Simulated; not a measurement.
# Na4As4S2, PBE: a self-consistent calculation at fixed positions

Program: an electronic-structure code (development build), plane waves with its own PAW datasets. The cell is a known structure type with other elements put in, at an estimated volume. It was generated, and needn't be a real material.

## Input

Lengths are in Å, energies in eV and positions fractional. Keys for the starting density, mixing and convergence are left out.

```yaml
crystal:
  lattice:
    - [6.241466, 0.0, 0.0]
    - [3.120733, -6.550398, 0.0]
    - [0.0, 0.0, -5.427756]
  atoms:
    - { symbol: Na, position: [0.40888, 0.18224, 0.75] }
    - { symbol: Na, position: [0.59112, 0.81776, 0.25] }
    - { symbol: Na, position: [0.79154, 0.41692, 0.75] }
    - { symbol: Na, position: [0.20846, 0.58308, 0.25] }
    - { symbol: As, position: [0.28591, 0.79504, 0.75] }
    - { symbol: As, position: [0.71409, 0.20496, 0.25] }
    - { symbol: As, position: [0.08095, 0.20496, 0.25] }
    - { symbol: As, position: [0.91905, 0.79504, 0.75] }
    - { symbol: S, position: [0.0, 0.0, 0.0] }
    - { symbol: S, position: [0.0, 0.0, 0.5] }
kpoints:
  mp_grid: { grid: [3, 3, 4], shift: [0.0, 0.5, 0.0] }
magnetization:
  spin_polarized: false
scf:
  occupations: { method: fermi_dirac, width: 0.049 }
  lower_state_search: "off"
hamiltonian:
  pseudopotentials: { kind: paw }
  xc: pbe
basis:
  ecutwfc: 420
```

## Result

- Free energy: -27170.5964 eV per cell, -2717.0596 eV per atom (its zero depends on the PAW datasets)
- Energy extrapolated to zero smearing: -27170.5752 eV per cell
- Valence electrons: 108
- k-points at the start of the run: 12
- Spin: not polarised

Electrons near each atom are the smooth valence density's integral over a sphere (radii in Å: Na 1.40, As 1.40, S 1.32). The spheres may overlap, only waves up to 11 Å⁻¹ are summed, and the values aren't ionic charges.

| Atom | Electrons |
|---|---|
| Na 1 | 8.20 |
| Na 2 | 8.20 |
| Na 3 | 8.25 |
| Na 4 | 8.25 |
| As 5 | 14.51 |
| As 6 | 14.51 |
| As 7 | 14.51 |
| As 8 | 14.51 |
| S 9 | 5.92 |
| S 10 | 5.92 |

Long-wave Fourier components of the smooth valence density, as its integral over the cell times exp(-iG·r), in electrons:

| h k l | d, Å | Re | Im |
|---|---|---|---|
| 0 1 0 | 6.550 | 17.7 | 0.00 |
| 1 0 0 | 5.635 | 17.4 | 0.00 |
| 1 1 0 | 5.635 | 17.4 | 0.00 |
| 0 1 1 | 4.179 | -25.1 | 0.00 |
| 0 1 -1 | 4.179 | 25.1 | 0.00 |
| 1 0 1 | 3.909 | 5.09 | 0.00 |
| 1 0 -1 | 3.909 | -5.09 | 0.00 |
| 1 1 1 | 3.909 | -5.09 | 0.00 |
| 1 1 -1 | 3.909 | 5.09 | 0.00 |
| 1 2 0 | 3.578 | -7.63 | 0.00 |
| 1 -1 0 | 3.578 | -7.63 | 0.00 |
| 0 2 0 | 3.275 | -32.0 | 0.00 |
| 2 1 0 | 3.121 | 4.59 | 0.00 |
| 1 2 1 | 2.987 | -37.6 | 0.00 |

This state isn't known to be the ground state.
